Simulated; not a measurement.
# Er2Os10, r2SCAN: a self-consistent calculation at fixed positions

Program: an electronic-structure code (development build), plane waves with its own PAW datasets. The cell is a known structure type with other elements put in, at an estimated volume. It was generated, and needn't be a real material.

## Input

Lengths are in Å, energies in eV and positions fractional. Keys for the starting density, mixing and convergence are left out.

```yaml
crystal:
  lattice:
    - [0.0, 9.05399702, 0.0]
    - [-2.61366492, 4.52699851, 4.15819162]
    - [2.61366492, 4.52699851, 4.15819162]
  atoms:
    - { symbol: Er, position: [0.0, 0.0, 0.0], spin: 3.0 }
    - { symbol: Er, position: [0.5, 0.5, 0.5], spin: 3.0 }
    - { symbol: Os, position: [0.33335, 5.0e-05, 0.99995], spin: 2.0 }
    - { symbol: Os, position: [0.83335, 0.50005, 0.49995], spin: 2.0 }
    - { symbol: Os, position: [0.16665, 0.50005, 0.49995], spin: 2.0 }
    - { symbol: Os, position: [0.66665, 5.0e-05, 0.99995], spin: 2.0 }
    - { symbol: Os, position: [0.25, 0.25, 0.25], spin: 2.0 }
    - { symbol: Os, position: [0.75, 0.75, 0.75], spin: 2.0 }
    - { symbol: Os, position: [0.0, 0.0, 0.5], spin: 2.0 }
    - { symbol: Os, position: [0.5, 0.5, 0.0], spin: 2.0 }
    - { symbol: Os, position: [0.0, 0.5, 0.0], spin: 2.0 }
    - { symbol: Os, position: [0.5, 0.0, 0.5], spin: 2.0 }
kpoints:
  mp_grid: { grid: [3, 4, 4], shift: [0.0, 0.5, 0.5] }
magnetization:
  spin_polarized: true
scf:
  occupations: { method: fermi_dirac }
hamiltonian:
  pseudopotentials: { kind: paw }
  xc: r2scan
basis:
  ecutwfc: 500
```

## Result

- Free energy: -138171.9345 eV per cell, -11514.3279 eV per atom (its zero depends on the PAW datasets)
- Energy extrapolated to zero smearing: -138171.6881 eV per cell
- Valence electrons: 204
- k-points at the start of the run: 24 (the crystal's symmetry wasn't imposed)
- Spin: collinear

Electrons near each atom are the smooth valence density's integral over a sphere (radii in Å: Er 1.40, Os 1.40). The spheres may overlap, only waves up to 11 Å⁻¹ are summed, and the values aren't ionic charges. The spin moments are the program's own, from other spheres that don't overlap.

| Atom | Electrons | Spin moment, μB |
|---|---|---|
| Er 1 | 19.91 | 2.97 |
| Er 2 | 19.91 | 2.97 |
| Os 3 | 15.25 | -0.13 |
| Os 4 | 15.25 | -0.13 |
| Os 5 | 15.25 | -0.13 |
| Os 6 | 15.25 | -0.13 |
| Os 7 | 15.30 | -0.21 |
| Os 8 | 15.30 | -0.21 |
| Os 9 | 15.30 | -0.19 |
| Os 10 | 15.30 | -0.20 |
| Os 11 | 15.30 | -0.20 |
| Os 12 | 15.30 | -0.19 |

Long-wave Fourier components of the smooth valence density, as its integral over the cell times exp(-iG·r), in electrons:

| h k l | d, Å | Re | Im |
|---|---|---|---|
| 1 0 1 | 4.527 | -13.7 | -0.01 |
| 1 1 0 | 4.527 | -13.7 | 0.01 |
| 2 1 1 | 4.527 | -13.7 | 0.00 |
| 0 1 1 | 4.158 | 10.8 | 0.00 |
| 1 0 -1 | 3.062 | 29.1 | 0.01 |
| 1 1 2 | 3.062 | 29.1 | -0.01 |
| 1 2 1 | 3.062 | 29.1 | 0.01 |
| 1 -1 0 | 3.062 | 29.1 | -0.01 |
| 2 0 0 | 3.062 | 29.1 | 0.00 |
| 2 2 2 | 3.062 | 29.1 | 0.00 |
| 0 1 -1 | 2.614 | 41.3 | -0.02 |
| 3 1 2 | 2.614 | 41.3 | 0.01 |
| 3 2 1 | 2.614 | 41.3 | -0.01 |
| 2 0 2 | 2.264 | 48.0 | -0.01 |

This state isn't known to be the ground state. An open f shell has many self-consistent states, and a run often ends in a higher one.
